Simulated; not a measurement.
# Nb4Sr2H4, r2SCAN: a self-consistent calculation at fixed positions

Program: an electronic-structure code (development build), plane waves with its own PAW datasets. The cell is a known structure type with other elements put in, at an estimated volume. It was generated, and needn't be a real material.

## Input

Lengths are in Å, energies in eV and positions fractional. Keys for the starting density, mixing and convergence are left out.

```yaml
crystal:
  lattice:
    - [-2.989876, 2.989876, 4.016371]
    - [2.989876, -2.989876, 4.016371]
    - [2.989876, 2.989876, -4.016371]
  atoms:
    - { symbol: Nb, position: [0.872, 0.372, 0.244] }
    - { symbol: Nb, position: [0.372, 0.128, 0.5] }
    - { symbol: Nb, position: [0.128, 0.628, 0.756] }
    - { symbol: Nb, position: [0.628, 0.872, 0.5] }
    - { symbol: Sr, position: [0.25, 0.25, 0.0] }
    - { symbol: Sr, position: [0.75, 0.75, 0.0] }
    - { symbol: H, position: [0.333, 0.833, 0.166] }
    - { symbol: H, position: [0.833, 0.667, 0.5] }
    - { symbol: H, position: [0.667, 0.167, 0.834] }
    - { symbol: H, position: [0.167, 0.333, 0.5] }
kpoints:
  mp_grid: { grid: [4, 4, 4], shift: [0.5, 0.5, 0.5] }
magnetization:
  spin_polarized: false
scf:
  occupations: { method: fermi_dirac }
  lower_state_search: "off"
hamiltonian:
  pseudopotentials: { kind: paw }
  xc: r2scan
basis:
  ecutwfc: 500
```

## Result

- Free energy: -25417.1130 eV per cell, -2541.7113 eV per atom (its zero depends on the PAW datasets)
- Energy extrapolated to zero smearing: -25417.0184 eV per cell
- Valence electrons: 76
- k-points at the start of the run: 11
- Spin: not polarised

Electrons near each atom are the smooth valence density's integral over a sphere (radii in Å: Nb 1.40, Sr 1.40, H 0.66). The spheres may overlap, only waves up to 11 Å⁻¹ are summed, and the values aren't ionic charges.

| Atom | Electrons |
|---|---|
| Nb 1 | 12.10 |
| Nb 2 | 12.10 |
| Nb 3 | 12.10 |
| Nb 4 | 12.10 |
| Sr 5 | 8.30 |
| Sr 6 | 8.30 |
| H 7 | 0.85 |
| H 8 | 0.85 |
| H 9 | 0.85 |
| H 10 | 0.85 |

Long-wave Fourier components of the smooth valence density, as its integral over the cell times exp(-iG·r), in electrons:

| h k l | d, Å | Re | Im |
|---|---|---|---|
| 1 -1 0 | 4.228 | -5.75 | 0.00 |
| 0 0 1 | 4.228 | -5.75 | 0.00 |
| 1 1 -1 | 4.016 | 26.6 | 0.00 |
| 1 -1 1 | 2.990 | 7.25 | 0.00 |
| 1 -1 -1 | 2.990 | 7.25 | 0.00 |
| 0 2 -1 | 2.912 | -22.3 | 0.00 |
| 1 1 -2 | 2.912 | -22.3 | 0.00 |
| 2 0 -1 | 2.912 | -22.3 | 0.00 |
| 1 1 0 | 2.912 | -22.3 | 0.00 |
| 1 -2 1 | 2.537 | -13.9 | 0.00 |
| 0 1 1 | 2.537 | -13.9 | 0.00 |
| 0 1 -2 | 2.537 | 13.9 | 0.00 |
| 1 0 1 | 2.537 | 13.9 | 0.00 |
| 1 0 -2 | 2.537 | -13.9 | 0.00 |

This state isn't known to be the ground state.
